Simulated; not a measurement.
# Ca4Si4Zn4, r2SCAN: a self-consistent calculation at fixed positions

Program: an electronic-structure code (development build), plane waves with its own PAW datasets. The cell is a known structure type with other elements put in, then strained and with its atoms displaced. It was generated, and needn't be a real material.

## Input

Lengths are in Å, energies in eV and positions fractional. Keys for the starting density, mixing and convergence are left out.

```yaml
crystal:
  lattice:
    - [7.247565, 0.058608, -0.072236]
    - [0.034711, 4.209863, 0.078509]
    - [-0.080351, 0.147451, 8.230711]
  atoms:
    - { symbol: Ca, position: [0.015085, 0.269804, 0.690736] }
    - { symbol: Ca, position: [0.46376, 0.733891, 0.184727] }
    - { symbol: Ca, position: [0.518595, 0.267863, 0.816745] }
    - { symbol: Ca, position: [0.986173, 0.748598, 0.314872] }
    - { symbol: Si, position: [0.262664, 0.232718, 0.387417] }
    - { symbol: Si, position: [0.238929, 0.753793, 0.893589] }
    - { symbol: Si, position: [0.773026, 0.248966, 0.110868] }
    - { symbol: Si, position: [0.721152, 0.773418, 0.611841] }
    - { symbol: Zn, position: [0.138861, 0.22883, 0.058181] }
    - { symbol: Zn, position: [0.366324, 0.750887, 0.560631] }
    - { symbol: Zn, position: [0.63864, 0.239526, 0.441591] }
    - { symbol: Zn, position: [0.851531, 0.765445, 0.940046] }
kpoints:
  mp_grid: { grid: [3, 4, 3], shift: [0.5, 0.5, 0.0] }
magnetization:
  spin_polarized: false
scf:
  occupations: { method: fermi_dirac }
  lower_state_search: "off"
hamiltonian:
  pseudopotentials: { kind: paw }
  xc: r2scan
basis:
  ecutwfc: 500
```

## Result

- Free energy: -23150.7146 eV per cell, -1929.2262 eV per atom (its zero depends on the PAW datasets)
- Energy extrapolated to zero smearing: -23150.6808 eV per cell
- Valence electrons: 104
- k-points at the start of the run: 18
- Spin: not polarised

Electrons near each atom are the smooth valence density's integral over a sphere (radii in Å: Ca 1.40, Si 1.40, Zn 1.40). The spheres may overlap, only waves up to 11 Å⁻¹ are summed, and the values aren't ionic charges.

| Atom | Electrons |
|---|---|
| Ca 1 | 8.44 |
| Ca 2 | 8.48 |
| Ca 3 | 8.48 |
| Ca 4 | 8.46 |
| Si 5 | 3.26 |
| Si 6 | 3.26 |
| Si 7 | 3.25 |
| Si 8 | 3.29 |
| Zn 9 | 11.25 |
| Zn 10 | 11.24 |
| Zn 11 | 11.24 |
| Zn 12 | 11.21 |

Long-wave Fourier components of the smooth valence density, as the integral over the cell of the density times exp(-iG·r), in electrons:

| h k l | d, Å | Re | Im |
|---|---|---|---|
| 0 0 1 | 8.225 | 0.55 | 0.26 |
| 1 0 0 | 7.246 | -0.76 | -0.45 |
| 1 0 -1 | 5.492 | 15.2 | 0.35 |
| 1 0 1 | 5.383 | 12.2 | -0.93 |
| 0 1 0 | 4.207 | 1.13 | 0.12 |
| 0 0 2 | 4.113 | 10.9 | 0.41 |
| 0 1 1 | 3.803 | 6.54 | -1.25 |
| 0 1 -1 | 3.691 | -4.85 | 0.81 |
| 1 1 0 | 3.665 | 2.00 | -0.42 |
| 2 0 0 | 3.623 | 11.1 | 0.99 |
| 1 -1 0 | 3.612 | 0.75 | 1.17 |
| 1 0 -2 | 3.608 | 13.9 | 0.62 |
| 1 0 2 | 3.546 | -16.0 | 1.16 |
| 1 1 1 | 3.376 | -17.3 | -2.36 |

This state isn't known to be the ground state.
